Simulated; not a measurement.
# Eu2Re2O12Ba4, PBE: a self-consistent calculation at fixed positions

Program: an electronic-structure code (development build), plane waves with its own PAW datasets. The cell is strained, with displaced atoms. It was generated, and needn't be a real material.

## Input

Lengths are in Å, energies in eV and positions fractional. Keys for the starting density, mixing and convergence are left out.

```yaml
crystal:
  lattice:
    - [-4.228218, 8.471363, 4.391327]
    - [4.223848, 0.045942, 4.295073]
    - [4.233553, 4.22023, 0.036238]
  atoms:
    - { symbol: Eu, position: [0.263801, 0.752142, 0.513988], spin: 7.0 }
    - { symbol: Eu, position: [0.744275, 0.219298, 0.519254], spin: 7.0 }
    - { symbol: Re, position: [0.000504, 0.015521, 0.995822], spin: 2.0 }
    - { symbol: Re, position: [0.496508, 0.491537, 0.016261], spin: 2.0 }
    - { symbol: O, position: [0.371361, 0.626262, 0.2311] }
    - { symbol: O, position: [0.859257, 0.125813, 0.246729] }
    - { symbol: O, position: [0.11242, 0.89037, 0.280954] }
    - { symbol: O, position: [0.652521, 0.403721, 0.214212] }
    - { symbol: O, position: [0.125181, 0.875246, 0.731213] }
    - { symbol: O, position: [0.63389, 0.391856, 0.737586] }
    - { symbol: O, position: [0.384566, 0.649287, 0.752144] }
    - { symbol: O, position: [0.873586, 0.131011, 0.759802] }
    - { symbol: O, position: [0.115557, 0.377359, 0.747824] }
    - { symbol: O, position: [0.623815, 0.876751, 0.767144] }
    - { symbol: O, position: [0.363662, 0.136548, 0.240416] }
    - { symbol: O, position: [0.903067, 0.624351, 0.246695] }
    - { symbol: Ba, position: [0.118692, 0.368736, 0.268976] }
    - { symbol: Ba, position: [0.619443, 0.886906, 0.278816] }
    - { symbol: Ba, position: [0.385886, 0.140501, 0.756166] }
    - { symbol: Ba, position: [0.865528, 0.640731, 0.738614] }
kpoints:
  mp_grid: { grid: [2, 4, 4], shift: [0.0, 0.0, 0.5] }
magnetization:
  spin_polarized: true
scf:
  occupations: { method: fermi_dirac }
hamiltonian:
  pseudopotentials: { kind: paw }
  xc: pbe
basis:
  ecutwfc: 420
```

## Result

- Free energy: -69890.6685 eV per cell, -3494.5334 eV per atom (its zero depends on the PAW datasets)
- Energy extrapolated to zero smearing: -69890.4587 eV per cell
- Valence electrons: 176
- k-points at the start of the run: 16
- Spin: collinear
- Total spin moment of the cell: about 16.0 μB

Electrons near each atom are the smooth valence density's integral over a sphere (radii in Å: Eu 1.40, Re 1.40, O 0.95, Ba 1.40). The spheres may overlap, only waves up to 11 Å⁻¹ are summed, and the values aren't ionic charges. The spin moments are the program's own, from other spheres that don't overlap.

| Atom | Electrons | Spin moment, μB |
|---|---|---|
| Eu 1 | 15.43 | 5.71 |
| Eu 2 | 15.54 | 5.61 |
| Re 3 | 13.43 | 0.87 |
| Re 4 | 13.52 | 1.11 |
| O 5 | 5.67 | 0.06 |
| O 6 | 5.69 | -0.01 |
| O 7 | 5.60 | 0.03 |
| O 8 | 5.66 | 0.02 |
| O 9 | 5.65 | -0.02 |
| O 10 | 5.65 | 0.02 |
| O 11 | 5.73 | 0.02 |
| O 12 | 5.67 | 0.01 |
| O 13 | 5.63 | 0.03 |
| O 14 | 5.71 | -0.01 |
| O 15 | 5.68 | 0.05 |
| O 16 | 5.59 | 0.03 |
| Ba 17 | 7.36 | 0.01 |
| Ba 18 | 7.36 | 0.01 |
| Ba 19 | 7.35 | 0.01 |
| Ba 20 | 7.37 | 0.01 |

Long-wave Fourier components of the smooth valence density, as the integral over the cell of the density times exp(-iG·r), in electrons:

| h k l | d, Å | Re | Im |
|---|---|---|---|
| 1 0 0 | 9.879 | -0.74 | 1.52 |
| 0 1 0 | 5.136 | 2.69 | -1.04 |
| 0 1 1 | 5.115 | -5.20 | -1.95 |
| 1 0 1 | 5.072 | -2.70 | 0.01 |
| 2 0 0 | 4.939 | -2.85 | 1.51 |
| 1 1 1 | 4.936 | -1.47 | -0.10 |
| 0 0 1 | 4.881 | -4.38 | 2.17 |
| 1 -1 0 | 4.866 | -3.89 | 3.83 |
| 1 1 0 | 4.300 | 44.2 | -0.57 |
| 1 -1 -1 | 4.230 | 44.4 | 1.15 |
| 2 0 1 | 4.216 | 43.9 | 0.32 |
| 2 1 1 | 3.942 | 7.23 | 1.40 |
| 1 0 -1 | 3.905 | 0.36 | 1.77 |
| 2 -1 0 | 3.862 | 0.09 | -2.20 |

This state isn't known to be the ground state.
